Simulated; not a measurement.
# Re, PBE: a self-consistent calculation at fixed positions

Program: an electronic-structure code (development build), plane waves with its own PAW datasets. The cell is a known structure type with other elements put in, then strained and with its atoms displaced. It was generated, and needn't be a real material.

## Input

Lengths are in Å, energies in eV and positions fractional. Keys for the starting density, mixing and convergence are left out.

```yaml
crystal:
  lattice:
    - [-2.089374, 2.135271, 2.149671]
    - [2.026465, -2.00941, 1.960901]
    - [2.019116, 1.939152, -2.02381]
  atoms:
    - { symbol: Re, position: [0.135493, 0.984181, 0.092742] }
kpoints:
  mp_grid: { grid: [6, 6, 6], shift: [0.5, 0.0, 0.5] }
magnetization:
  spin_polarized: false
scf:
  occupations: { method: fermi_dirac }
  lower_state_search: "off"
hamiltonian:
  pseudopotentials: { kind: paw }
  xc: pbe
basis:
  ecutwfc: 420
```

## Result

- Free energy: -10862.5498 eV per cell, -10862.5498 eV per atom (its zero depends on the PAW datasets)
- Energy extrapolated to zero smearing: -10862.4831 eV per cell
- Valence electrons: 15
- k-points at the start of the run: 108
- Spin: not polarised

Electrons near each atom are the smooth valence density's integral over a sphere (radii in Å: Re 1.40). The spheres may overlap, only waves up to 11 Å⁻¹ are summed, and the values aren't ionic charges.

| Atom | Electrons |
|---|---|
| Re 1 | 12.75 |

Long-wave Fourier components of the smooth valence density, as its integral over the cell times exp(-iG·r), in electrons:

| h k l | d, Å | Re | Im |
|---|---|---|---|
| 1 0 0 | 2.980 | 5.26 | -6.00 |
| 1 0 -1 | 2.923 | 7.52 | -2.07 |
| 1 -1 0 | 2.916 | 4.53 | -6.34 |
| 0 1 0 | 2.838 | 7.52 | 0.75 |
| 0 0 1 | 2.821 | 6.25 | -4.12 |
| 0 1 -1 | 2.805 | 5.77 | 4.69 |
| 1 1 -1 | 2.052 | 4.71 | -0.81 |
| 1 -1 1 | 2.034 | 0.18 | -4.70 |
| 1 -1 -1 | 2.021 | 4.34 | -1.67 |
| 2 0 -1 | 1.731 | 1.51 | -3.12 |
| 2 -1 0 | 1.724 | -0.79 | -3.36 |
| 2 -1 -1 | 1.709 | 1.16 | -3.15 |
| 1 1 0 | 1.677 | 2.37 | -2.22 |
| 1 0 1 | 1.668 | 0.43 | -3.16 |

This state isn't known to be the ground state.
